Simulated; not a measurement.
# Zr3Sn, PBE with spin-orbit coupling: a self-consistent calculation at fixed positions

Program: an electronic-structure code (development build), plane waves with its own PAW datasets. The cell is a known structure type with other elements put in, at an estimated volume. It was generated, and needn't be a real material.

## Input

Lengths are in Å, energies in eV and positions fractional. Keys for the starting density, mixing and convergence are left out.

```yaml
crystal:
  lattice:
    - [4.475394, 0.0, 0.0]
    - [0.0, 4.475394, 0.0]
    - [0.0, 0.0, 4.475394]
  atoms:
    - { symbol: Zr, position: [0.0, 0.5, 0.5] }
    - { symbol: Zr, position: [0.5, 0.0, 0.5] }
    - { symbol: Zr, position: [0.5, 0.5, 0.0] }
    - { symbol: Sn, position: [0.0, 0.0, 0.0] }
kpoints:
  mp_grid: { grid: [4, 4, 4], shift: [0.5, 0.5, 0.5] }
magnetization:
  noncollinear: true
  spin_orbit: true
scf:
  occupations: { method: fermi_dirac }
hamiltonian:
  pseudopotentials: { kind: paw_fr }
  xc: pbe
basis:
  ecutwfc: 420
```

## Result

- Free energy: -18581.9608 eV per cell, -4645.4902 eV per atom (its zero depends on the PAW datasets)
- Energy extrapolated to zero smearing: -18581.8724 eV per cell
- Valence electrons: 50
- k-points at the start of the run: 4
- Spin: spinor wavefunctions, with every site's spin moment under 0.01 μB

Electrons near each atom are the smooth valence density's integral over a sphere (radii in Å: Zr 1.40, Sn 1.40). The spheres may overlap, only waves up to 11 Å⁻¹ are summed, and the values aren't ionic charges.

| Atom | Electrons |
|---|---|
| Zr 1 | 10.08 |
| Zr 2 | 10.08 |
| Zr 3 | 10.08 |
| Sn 4 | 12.42 |

Long-wave Fourier components of the smooth valence density, as the integral over the cell of the density times exp(-iG·r), in electrons:

| h k l | d, Å | Re | Im |
|---|---|---|---|
| 0 0 1 | 4.475 | 2.14 | 0.00 |
| 0 1 0 | 4.475 | 2.14 | 0.00 |
| 1 0 0 | 4.475 | 2.14 | 0.00 |
| 0 1 1 | 3.165 | 2.36 | 0.00 |
| 0 1 -1 | 3.165 | 2.36 | 0.00 |
| 1 0 1 | 3.165 | 2.36 | 0.00 |
| 1 0 -1 | 3.165 | 2.36 | 0.00 |
| 1 1 0 | 3.165 | 2.36 | 0.00 |
| 1 -1 0 | 3.165 | 2.36 | 0.00 |
| 1 1 1 | 2.584 | 21.6 | 0.00 |
| 1 1 -1 | 2.584 | 21.6 | 0.00 |
| 1 -1 1 | 2.584 | 21.6 | 0.00 |
| 1 -1 -1 | 2.584 | 21.6 | 0.00 |
| 0 0 2 | 2.238 | 17.6 | 0.00 |

This state isn't known to be the ground state.
